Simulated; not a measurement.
# O7SrNb2Li2, PBE: a self-consistent calculation at fixed positions

Program: an electronic-structure code (development build), plane waves with its own PAW datasets. The cell is strained, with displaced atoms. It was generated, and needn't be a real material.

## Input

Lengths are in Å, energies in eV and positions fractional. Keys for the starting density, mixing and convergence are left out.

```yaml
crystal:
  lattice:
    - [-2.56615, 2.685707, 0.073678]
    - [2.565313, 0.236076, 8.898978]
    - [2.638948, 2.758409, 0.050548]
  atoms:
    - { symbol: O, position: [0.259917, 0.573683, 0.706968] }
    - { symbol: O, position: [0.7208, 0.43044, 0.270384] }
    - { symbol: Sr, position: [0.003142, 0.003529, 0.970842] }
    - { symbol: O, position: [0.526009, 0.98764, 0.52394] }
    - { symbol: Nb, position: [0.377701, 0.772286, 0.619874] }
    - { symbol: Nb, position: [0.613858, 0.222458, 0.398461] }
    - { symbol: Li, position: [0.229351, 0.492012, 0.26] }
    - { symbol: Li, position: [0.775546, 0.504747, 0.732951] }
    - { symbol: O, position: [0.12349, 0.198572, 0.38874] }
    - { symbol: O, position: [0.406696, 0.786846, 0.077202] }
    - { symbol: O, position: [0.918715, 0.795133, 0.620713] }
    - { symbol: O, position: [0.569801, 0.196382, 0.885004] }
kpoints:
  mp_grid: { grid: [5, 2, 5], shift: [0.5, 0.5, 0.0] }
magnetization:
  spin_polarized: false
scf:
  occupations: { method: fermi_dirac }
  lower_state_search: "off"
hamiltonian:
  pseudopotentials: { kind: paw }
  xc: pbe
basis:
  ecutwfc: 420
```

## Result

- Free energy: -17041.6786 eV per cell, -1420.1399 eV per atom (its zero depends on the PAW datasets)
- Energy extrapolated to zero smearing: -17041.6785 eV per cell
- Valence electrons: 84
- k-points at the start of the run: 25
- Spin: not polarised

Electrons near each atom are the smooth valence density's integral over a sphere (radii in Å: O 0.95, Sr 1.40, Nb 1.40, Li 1.40). The spheres may overlap, only waves up to 11 Å⁻¹ are summed, and the values aren't ionic charges.

| Atom | Electrons |
|---|---|
| O 1 | 5.88 |
| O 2 | 5.80 |
| Sr 3 | 8.22 |
| O 4 | 5.86 |
| Nb 5 | 13.46 |
| Nb 6 | 12.92 |
| Li 7 | 3.61 |
| Li 8 | 3.71 |
| O 9 | 5.95 |
| O 10 | 5.91 |
| O 11 | 5.98 |
| O 12 | 5.90 |

Long-wave Fourier components of the smooth valence density, as its integral over the cell times exp(-iG·r), in electrons:

| h k l | d, Å | Re | Im |
|---|---|---|---|
| 0 1 0 | 8.903 | 9.15 | 0.72 |
| 0 2 0 | 4.452 | -11.9 | -1.41 |
| 0 1 1 | 3.747 | -14.9 | 3.13 |
| 0 0 1 | 3.709 | -13.3 | 3.67 |
| 1 0 0 | 3.659 | -12.4 | -1.47 |
| 1 -1 0 | 3.604 | -14.4 | -0.51 |
| 0 2 1 | 3.245 | 12.7 | -0.02 |
| 1 1 0 | 3.200 | 11.6 | 1.45 |
| 0 1 -1 | 3.172 | 14.6 | -1.63 |
| 1 -2 0 | 3.093 | 15.5 | 2.48 |
| 0 3 0 | 2.968 | -16.5 | -1.14 |
| 1 0 1 | 2.719 | 8.31 | -0.17 |
| 0 3 1 | 2.635 | 2.96 | -2.32 |
| 1 1 1 | 2.634 | -1.10 | -1.60 |

This state isn't known to be the ground state.
